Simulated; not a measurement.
# Si4Zr2, r2SCAN0: a self-consistent calculation at fixed positions

Program: an electronic-structure code (development build), plane waves with its own PAW datasets. The cell is a known structure type with other elements put in, at an estimated volume. It was generated, and needn't be a real material.

## Input

Lengths are in Å, energies in eV and positions fractional. Keys for the starting density, mixing and convergence are left out.

```yaml
crystal:
  lattice:
    - [3.715876, 0.0, 0.0]
    - [1.857938, -7.342417, 0.0]
    - [0.0, 0.0, -3.687732]
  atoms:
    - { symbol: Si, position: [0.75, 0.5, 0.75] }
    - { symbol: Si, position: [0.25, 0.5, 0.25] }
    - { symbol: Zr, position: [0.106, 0.788, 0.75] }
    - { symbol: Zr, position: [0.894, 0.212, 0.25] }
    - { symbol: Si, position: [0.441, 0.118, 0.75] }
    - { symbol: Si, position: [0.559, 0.882, 0.25] }
kpoints:
  mp_grid: { grid: [3, 2, 3], shift: [0, 0, 0] }
magnetization:
  spin_polarized: false
scf:
  occupations: { method: cold, width: 0.1599 }
hamiltonian:
  pseudopotentials: { kind: paw }
  xc: r2scan0
basis:
  ecutwfc: 500
```

## Result

The hybrid ran on the mesh above. Its free energy and density were then corrected to a 5×3×5 mesh, by adding the change that an r2SCAN run showed between the two meshes.

- Free energy: -10948.3423 eV per cell, -1824.7237 eV per atom (its zero depends on the PAW datasets)
- Valence electrons: 40
- k-points at the start of the run: 8
- Spin: not polarised

Electrons near each atom are the smooth valence density's integral over a sphere (radii in Å: Si 1.40, Zr 1.40). The spheres may overlap, only waves up to 11 Å⁻¹ are summed, and the values aren't ionic charges.

| Atom | Electrons |
|---|---|
| Si 1 | 3.44 |
| Si 2 | 3.44 |
| Zr 3 | 10.18 |
| Zr 4 | 10.18 |
| Si 5 | 3.55 |
| Si 6 | 3.55 |

Long-wave Fourier components of the smooth valence density, as its integral over the cell times exp(-iG·r), in electrons:

| h k l | d, Å | Re | Im |
|---|---|---|---|
| 0 1 0 | 7.342 | 3.22 | 0.00 |
| 0 2 0 | 3.671 | -9.34 | 0.00 |
| 1 0 0 | 3.602 | 8.20 | 0.00 |
| 1 1 0 | 3.602 | 8.21 | 0.00 |
| 0 1 1 | 3.295 | -10.9 | 0.00 |
| 0 1 -1 | 3.295 | 10.9 | 0.00 |
| 1 2 0 | 2.960 | -5.74 | 0.00 |
| 1 -1 0 | 2.960 | -5.75 | 0.00 |
| 0 2 1 | 2.602 | -3.11 | 0.00 |
| 0 2 -1 | 2.602 | 3.11 | 0.00 |
| 1 0 1 | 2.577 | 5.15 | 0.00 |
| 1 0 -1 | 2.577 | -5.15 | 0.00 |
| 1 1 1 | 2.577 | -5.15 | 0.00 |
| 1 1 -1 | 2.577 | 5.15 | 0.00 |

This state isn't known to be the ground state.
